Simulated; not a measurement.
# Zn, r2SCAN: a self-consistent calculation at fixed positions

Program: an electronic-structure code (development build), plane waves with its own PAW datasets. The system is an isolated atom, molecule or cluster in a periodic box.

## Input

Lengths are in Å, energies in eV and positions fractional. Keys for the starting density, mixing and convergence are left out.

```yaml
crystal:
  lattice:
    - [8.760782, 0.0, 0.0]
    - [0.0, 10.02583, 0.0]
    - [0.0, 0.0, 8.613526]
  atoms:
    - { symbol: Zn, position: [0.793976, 0.783041, 0.730807] }
kpoints:
  mp_grid: { grid: [1, 1, 1], shift: [0.0, 0.0, 0.0] }
magnetization:
  spin_polarized: false
scf:
  occupations: { method: methfessel_paxton, width: 0.181 }
  lower_state_search: "off"
hamiltonian:
  pseudopotentials: { kind: paw }
  xc: r2scan
basis:
  ecutwfc: 500
```

## Result

- Free energy: -3324.2039 eV per cell, -3324.2039 eV per atom (its zero depends on the PAW datasets)
- Energy extrapolated to zero smearing: -3324.2039 eV per cell
- Valence electrons: 12
- k-points at the start of the run: 1
- Spin: not polarised

Electrons near each atom are the smooth valence density's integral over a sphere (radii in Å: Zn 1.40). The spheres may overlap, only waves up to 11 Å⁻¹ are summed, and the values aren't ionic charges.

| Atom | Electrons |
|---|---|
| Zn 1 | 10.82 |

Long-wave Fourier components of the smooth valence density, as its integral over the cell times exp(-iG·r), in electrons:

| h k l | d, Å | Re | Im |
|---|---|---|---|
| 0 1 0 | 10.026 | 2.37 | 11.3 |
| 1 0 0 | 8.761 | 3.10 | 10.9 |
| 0 0 1 | 8.614 | -1.37 | 11.3 |
| 1 1 0 | 6.597 | -9.70 | 5.10 |
| 1 -1 0 | 6.597 | 10.9 | -0.75 |
| 0 1 1 | 6.533 | -10.9 | 0.95 |
| 0 1 -1 | 6.533 | 10.4 | -3.53 |
| 1 0 1 | 6.142 | -10.7 | 1.68 |
| 1 0 -1 | 6.142 | 9.98 | -4.18 |
| 1 1 1 | 5.237 | -3.72 | -9.77 |
| 1 1 -1 | 5.237 | 5.94 | 8.60 |
| 1 -1 1 | 5.237 | -0.54 | 10.4 |
| 1 -1 -1 | 5.237 | -1.97 | -10.3 |
| 0 2 0 | 5.013 | -9.46 | 4.17 |

This state isn't known to be the ground state.
